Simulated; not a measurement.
# Ag2Cs2S4, a composed functional: a self-consistent calculation at fixed positions

Program: an electronic-structure code (development build), plane waves with its own PAW datasets. The cell is a known structure type with other elements put in, then strained and with its atoms displaced. It was generated, and needn't be a real material.

## Input

Lengths are in Å, energies in eV and positions fractional. Keys for the starting density, mixing and convergence are left out.

```yaml
crystal:
  lattice:
    - [3.817043, 6.172258, -0.022454]
    - [3.690636, -6.095402, -0.039186]
    - [2.377126, 0.016428, -5.605327]
  atoms:
    - { symbol: Ag, position: [0.994044, 0.000932, 0.750475] }
    - { symbol: Ag, position: [0.006893, 0.004829, 0.233251] }
    - { symbol: Cs, position: [0.329193, 0.629789, 0.742654] }
    - { symbol: Cs, position: [0.637116, 0.340506, 0.252657] }
    - { symbol: S, position: [0.290331, 0.080518, 0.90081] }
    - { symbol: S, position: [0.916974, 0.723477, 0.587033] }
    - { symbol: S, position: [0.712909, 0.903225, 0.111262] }
    - { symbol: S, position: [0.07117, 0.27162, 0.404365] }
kpoints:
  mp_grid: { grid: [2, 2, 2], shift: [0, 0, 0] }
magnetization:
  spin_polarized: false
scf:
  occupations: { method: fermi_dirac }
hamiltonian:
  pseudopotentials: { kind: paw }
  xc:
    exchange: pbe
    correlation: pbe
    exx: { coeff: 0.222, omega: 0.331 }
basis:
  ecutwfc: 420
```

## Result

The hybrid ran on the mesh above. Its free energy and density were then corrected to a 3×3×3 mesh, by adding the change that a PBE run showed between the two meshes.

- Free energy: -30147.6111 eV per cell, -3768.4514 eV per atom (its zero depends on the PAW datasets)
- Valence electrons: 80
- k-points at the start of the run: 8
- Spin: not polarised

Electrons near each atom are the smooth valence density's integral over a sphere (radii in Å: Ag 1.40, Cs 1.40, S 1.32). The spheres may overlap, only waves up to 11 Å⁻¹ are summed, and the values aren't ionic charges.

| Atom | Electrons |
|---|---|
| Ag 1 | 18.41 |
| Ag 2 | 18.50 |
| Cs 3 | 6.68 |
| Cs 4 | 6.68 |
| S 5 | 5.29 |
| S 6 | 5.30 |
| S 7 | 5.33 |
| S 8 | 5.36 |

Long-wave Fourier components of the smooth valence density, as its integral over the cell times exp(-iG·r), in electrons:

| h k l | d, Å | Re | Im |
|---|---|---|---|
| 1 -1 0 | 6.133 | 36.3 | 0.33 |
| 1 0 0 | 6.057 | 32.7 | -0.55 |
| 0 1 0 | 5.954 | 32.6 | -0.95 |
| 0 0 1 | 5.586 | 0.94 | -0.40 |
| 1 0 1 | 5.083 | 4.78 | 0.44 |
| 0 1 1 | 5.033 | -2.10 | -0.93 |
| 1 -1 -1 | 4.136 | 2.86 | -0.05 |
| 1 -1 1 | 4.123 | 0.07 | -0.73 |
| 1 1 1 | 3.651 | -1.24 | -0.10 |
| 2 -1 0 | 3.547 | 33.3 | 2.03 |
| 1 0 -1 | 3.537 | -12.4 | -0.92 |
| 0 1 -1 | 3.513 | 14.9 | 0.49 |
| 1 -2 0 | 3.485 | 33.1 | -0.26 |
| 1 1 0 | 3.443 | 26.5 | 0.56 |

This state isn't known to be the ground state.
